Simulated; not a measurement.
# PdAuSrSi2, a composed functional: a self-consistent calculation at fixed positions

Program: an electronic-structure code (development build), plane waves with its own PAW datasets. The cell is a crystal's, with a point defect. It was generated, and needn't be a real material.

## Input

Lengths are in Å, energies in eV and positions fractional. Keys for the starting density, mixing and convergence are left out.

```yaml
crystal:
  lattice:
    - [-0.060252, 4.272606, 0.202375]
    - [4.34632, -0.060252, 0.026207]
    - [2.112629, 1.871385, -4.933566]
  atoms:
    - { symbol: Pd, position: [0.715666, 0.216221, 0.500352] }
    - { symbol: Au, position: [0.23393, 0.77057, 0.525598] }
    - { symbol: Sr, position: [0.020318, 0.005467, 0.973552] }
    - { symbol: Si, position: [0.426386, 0.428222, 0.264992] }
    - { symbol: Si, position: [0.653383, 0.673078, 0.678377] }
kpoints:
  mp_grid: { grid: [5, 5, 4], shift: [0.0, 0.0, 0.5] }
magnetization:
  spin_polarized: false
scf:
  occupations: { method: fermi_dirac, width: 0.0285 }
  lower_state_search: "off"
hamiltonian:
  pseudopotentials: { kind: paw }
  xc: { exchange: { rpw86: 0.77, b88: 0.23 }, correlation: pbe }
basis:
  ecutwfc: 420
```

## Result

- Free energy: -25099.2010 eV per cell, -5019.8402 eV per atom (its zero depends on the PAW datasets)
- Energy extrapolated to zero smearing: -25099.1973 eV per cell
- Valence electrons: 55
- k-points at the start of the run: 50
- Spin: not polarised

Electrons near each atom are the smooth valence density's integral over a sphere (radii in Å: Pd 1.40, Au 1.40, Sr 1.40, Si 1.40). The spheres may overlap, only waves up to 11 Å⁻¹ are summed, and the values aren't ionic charges.

| Atom | Electrons |
|---|---|
| Pd 1 | 17.86 |
| Au 2 | 18.31 |
| Sr 3 | 8.12 |
| Si 4 | 3.83 |
| Si 5 | 4.18 |

Long-wave Fourier components of the smooth valence density, as its integral over the cell times exp(-iG·r), in electrons:

| h k l | d, Å | Re | Im |
|---|---|---|---|
| 0 0 1 | 5.031 | -25.0 | 3.54 |
| 1 0 0 | 4.060 | 1.66 | -0.62 |
| 0 1 0 | 4.009 | 8.23 | 1.21 |
| 0 1 1 | 3.969 | -2.78 | 1.06 |
| 1 0 1 | 3.795 | 8.08 | 0.87 |
| 1 -1 0 | 3.086 | -16.5 | -3.07 |
| 1 1 1 | 2.998 | -15.6 | -3.47 |
| 1 0 -1 | 2.764 | 4.79 | -1.95 |
| 1 -1 -1 | 2.701 | 24.0 | 3.07 |
| 0 1 -1 | 2.673 | 3.09 | -1.53 |
| 1 1 0 | 2.666 | 24.0 | 3.40 |
| 0 1 2 | 2.637 | 11.7 | 0.27 |
| 1 -1 1 | 2.565 | 23.4 | 0.92 |
| 1 0 2 | 2.522 | 0.34 | 1.02 |

This state isn't known to be the ground state.
